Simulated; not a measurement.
# Ca4Au4Pb2, a composed functional: a self-consistent calculation at fixed positions

Program: an electronic-structure code (development build), plane waves with its own PAW datasets. The cell is a slab in vacuum. It was generated, and needn't be a real material.

## Input

Lengths are in Å, energies in eV and positions fractional. Keys for the starting density, mixing and convergence are left out.

```yaml
crystal:
  lattice:
    - [8.155181, 0.0, 0.0]
    - [0.036532, 3.633511, 0.0]
    - [0.0, 0.0, 24.38971584]
  atoms:
    - { symbol: Ca, position: [0.747919, 0.536534, 0.51311047] }
    - { symbol: Ca, position: [0.24232, 0.517031, 0.57091525] }
    - { symbol: Ca, position: [0.306929, 0.457716, 0.40008013] }
    - { symbol: Ca, position: [0.839454, 0.499897, 0.34850755] }
    - { symbol: Au, position: [0.21695, 0.945235, 0.65149246] }
    - { symbol: Au, position: [0.660071, 0.996462, 0.41475307] }
    - { symbol: Au, position: [0.996088, 0.949698, 0.57350109] }
    - { symbol: Au, position: [0.451536, 0.917617, 0.50394311] }
    - { symbol: Pb, position: [0.056858, 0.960076, 0.45689426] }
    - { symbol: Pb, position: [0.545023, 0.950552, 0.62347775] }
kpoints:
  mp_grid: { grid: [3, 5, 1], shift: [0.0, 0.0, 0.0] }
magnetization:
  spin_polarized: false
scf:
  occupations: { method: fermi_dirac, width: 0.0586 }
  lower_state_search: "off"
hamiltonian:
  pseudopotentials: { kind: paw }
  xc: { exchange: r2scan, correlation: pbesol }
efield:
  axis: 3
  dipole_correction: true
  amplitude: -0.094
basis:
  ecutwfc: 500
```

## Result

- Free energy: -83882.2689 eV per cell, -8388.2269 eV per atom (its zero depends on the PAW datasets)
- Energy extrapolated to zero smearing: -83882.2324 eV per cell
- Valence electrons: 144
- k-points at the start of the run: 8
- Spin: not polarised

Electrons near each atom are the smooth valence density's integral over a sphere (radii in Å: Ca 1.40, Au 1.40, Pb 1.40). The spheres may overlap, only waves up to 11 Å⁻¹ are summed, and the values aren't ionic charges.

| Atom | Electrons |
|---|---|
| Ca 1 | 8.47 |
| Ca 2 | 8.81 |
| Ca 3 | 8.38 |
| Ca 4 | 8.39 |
| Au 5 | 17.96 |
| Au 6 | 17.90 |
| Au 7 | 18.00 |
| Au 8 | 17.93 |
| Pb 9 | 12.12 |
| Pb 10 | 12.00 |

Long-wave Fourier components of the smooth valence density, as its integral over the cell times exp(-iG·r), in electrons:

| h k l | d, Å | Re | Im |
|---|---|---|---|
| 0 0 1 | 24.390 | -119 | 11.9 |
| 0 0 2 | 12.195 | 59.3 | -14.3 |
| 1 0 0 | 8.155 | -3.37 | -8.96 |
| 0 0 3 | 8.130 | -2.83 | 5.74 |
| 1 0 1 | 7.734 | 26.0 | 7.13 |
| 1 0 -1 | 7.734 | -18.4 | 3.55 |
| 1 0 2 | 6.779 | -31.8 | -3.45 |
| 1 0 -2 | 6.779 | 23.2 | 7.86 |
| 0 0 4 | 6.097 | -23.6 | 5.80 |
| 1 0 3 | 5.758 | 18.0 | 3.99 |
| 1 0 -3 | 5.758 | -10.1 | -17.6 |
| 1 0 4 | 4.883 | 1.27 | -9.01 |
| 1 0 -4 | 4.883 | -8.20 | 18.4 |
| 0 0 5 | 4.878 | 19.1 | -10.3 |

This state isn't known to be the ground state.
